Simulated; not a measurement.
# Pt4Al4Ca4, PBE: a self-consistent calculation at fixed positions

Program: an electronic-structure code (development build), plane waves with its own PAW datasets. The cell is a known structure type with other elements put in, at an estimated volume. It was generated, and needn't be a real material.

## Input

Lengths are in Å, energies in eV and positions fractional. Keys for the starting density, mixing and convergence are left out.

```yaml
crystal:
  lattice:
    - [6.837313, 0.0, 0.0]
    - [0.0, 4.106145, 0.0]
    - [0.0, 0.0, 7.847883]
  atoms:
    - { symbol: Pt, position: [0.2702, 0.25, 0.3759] }
    - { symbol: Pt, position: [0.2298, 0.75, 0.8759] }
    - { symbol: Pt, position: [0.7702, 0.25, 0.1241] }
    - { symbol: Pt, position: [0.7298, 0.75, 0.6241] }
    - { symbol: Al, position: [0.1484, 0.25, 0.065] }
    - { symbol: Al, position: [0.3516, 0.75, 0.565] }
    - { symbol: Al, position: [0.6484, 0.25, 0.435] }
    - { symbol: Al, position: [0.8516, 0.75, 0.935] }
    - { symbol: Ca, position: [0.0291, 0.25, 0.6787] }
    - { symbol: Ca, position: [0.4709, 0.75, 0.1787] }
    - { symbol: Ca, position: [0.5291, 0.25, 0.8213] }
    - { symbol: Ca, position: [0.9709, 0.75, 0.3213] }
kpoints:
  mp_grid: { grid: [3, 5, 3], shift: [0.0, 0.5, 0.0] }
magnetization:
  spin_polarized: false
scf:
  occupations: { method: fermi_dirac }
  lower_state_search: "off"
hamiltonian:
  pseudopotentials: { kind: paw }
  xc: pbe
basis:
  ecutwfc: 420
```

## Result

- Free energy: -59520.1789 eV per cell, -4960.0149 eV per atom (its zero depends on the PAW datasets)
- Energy extrapolated to zero smearing: -59520.0670 eV per cell
- Valence electrons: 124
- k-points at the start of the run: 12
- Spin: not polarised

Electrons near each atom are the smooth valence density's integral over a sphere (radii in Å: Pt 1.40, Al 1.40, Ca 1.40). The spheres may overlap, only waves up to 11 Å⁻¹ are summed, and the values aren't ionic charges.

| Atom | Electrons |
|---|---|
| Pt 1 | 17.18 |
| Pt 2 | 17.18 |
| Pt 3 | 17.18 |
| Pt 4 | 17.18 |
| Al 5 | 2.31 |
| Al 6 | 2.31 |
| Al 7 | 2.31 |
| Al 8 | 2.31 |
| Ca 9 | 8.69 |
| Ca 10 | 8.69 |
| Ca 11 | 8.69 |
| Ca 12 | 8.69 |

Long-wave Fourier components of the smooth valence density, as its integral over the cell times exp(-iG·r), in electrons:

| h k l | d, Å | Re | Im |
|---|---|---|---|
| 1 0 1 | 5.155 | -4.20 | 0.00 |
| 1 0 -1 | 5.155 | -4.20 | 0.00 |
| 0 0 2 | 3.924 | -13.5 | 0.00 |
| 0 1 1 | 3.638 | -13.7 | 0.00 |
| 0 1 -1 | 3.638 | 13.7 | 0.00 |
| 2 0 0 | 3.419 | -24.8 | 0.00 |
| 1 0 2 | 3.403 | 42.7 | 0.00 |
| 1 0 -2 | 3.403 | -42.7 | 0.00 |
| 1 1 1 | 3.212 | 32.5 | 0.00 |
| 1 1 -1 | 3.212 | 32.5 | 0.00 |
| 1 -1 1 | 3.212 | -32.5 | 0.00 |
| 1 -1 -1 | 3.212 | -32.5 | 0.00 |
| 2 0 1 | 3.134 | 14.6 | 0.00 |
| 2 0 -1 | 3.134 | -14.6 | 0.00 |

This state isn't known to be the ground state.
